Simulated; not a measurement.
# Ba2Ti2O6, r2SCAN +U: a self-consistent calculation at fixed positions

Program: an electronic-structure code (development build), plane waves with its own PAW datasets. The cell matches entry 9014774 of the Crystallography Open Database, at 0.964 times its volume per atom.

## Input

Lengths are in Å, energies in eV and positions fractional. Keys for the starting density, mixing and convergence are left out.

```yaml
crystal:
  lattice:
    - [-3.94129643, 0.0, 0.0]
    - [0.0, -2.79990093, 2.80632159]
    - [0.0, 5.59980187, 5.61264319]
  atoms:
    - { symbol: Ba, position: [0.0, 0.0, 0.0] }
    - { symbol: Ba, position: [0.0, 0.0, 0.5] }
    - { symbol: Ti, position: [0.5, 0.51, 0.255] }
    - { symbol: Ti, position: [0.5, 0.51, 0.755] }
    - { symbol: O, position: [0.0, 0.49, 0.245] }
    - { symbol: O, position: [0.0, 0.49, 0.745] }
    - { symbol: O, position: [0.5, 0.984, 0.245] }
    - { symbol: O, position: [0.5, 0.984, 0.745] }
    - { symbol: O, position: [0.5, 0.49, 0.492] }
    - { symbol: O, position: [0.5, 0.49, 0.992] }
kpoints:
  mp_grid: { grid: [5, 5, 3], shift: [0.0, 0.0, 0.0] }
magnetization:
  spin_polarized: true
scf:
  occupations: { method: fermi_dirac }
hamiltonian:
  pseudopotentials: { kind: paw }
  xc: r2scan
  hubbard:
    projectors: all-electron-ortho-atomic
    sites: [{ species: Ti, l: d, u_eff: 2.84 }]
basis:
  ecutwfc: 500
```

## Result

- Free energy: -20362.6513 eV per cell, -2036.2651 eV per atom (its zero depends on the PAW datasets)
- Energy extrapolated to zero smearing: -20362.6513 eV per cell
- Valence electrons: 80
- k-points at the start of the run: 24
- Spin: collinear, with every site's spin moment under 0.01 μB

Electrons near each atom are the smooth valence density's integral over a sphere (radii in Å: Ba 1.40, Ti 1.40, O 0.95). The spheres may overlap, only waves up to 11 Å⁻¹ are summed, and the values aren't ionic charges.

| Atom | Electrons |
|---|---|
| Ba 1 | 7.47 |
| Ba 2 | 7.47 |
| Ti 3 | 11.86 |
| Ti 4 | 11.86 |
| O 5 | 5.79 |
| O 6 | 5.79 |
| O 7 | 5.79 |
| O 8 | 5.79 |
| O 9 | 5.79 |
| O 10 | 5.79 |

Long-wave Fourier components of the smooth valence density, as its integral over the cell times exp(-iG·r), in electrons:

| h k l | d, Å | Re | Im |
|---|---|---|---|
| 0 0 2 | 3.964 | -16.9 | 0.84 |
| 0 1 0 | 3.964 | -16.9 | 0.84 |
| 1 0 0 | 3.941 | -16.9 | 0.00 |
| 0 1 2 | 2.806 | 10.8 | -3.51 |
| 0 1 -2 | 2.800 | 10.7 | 0.00 |
| 1 0 2 | 2.795 | 10.7 | -1.76 |
| 1 0 -2 | 2.795 | 10.7 | 1.76 |
| 1 1 0 | 2.795 | 10.7 | -1.76 |
| 1 -1 0 | 2.795 | 10.7 | 1.76 |
| 1 1 2 | 2.286 | 13.9 | 4.74 |
| 1 -1 -2 | 2.286 | 13.9 | -4.74 |
| 1 1 -2 | 2.283 | 14.1 | 0.00 |
| 1 -1 2 | 2.283 | 14.1 | 0.00 |
| 0 0 4 | 1.982 | 29.0 | 1.61 |

This state isn't known to be the ground state.
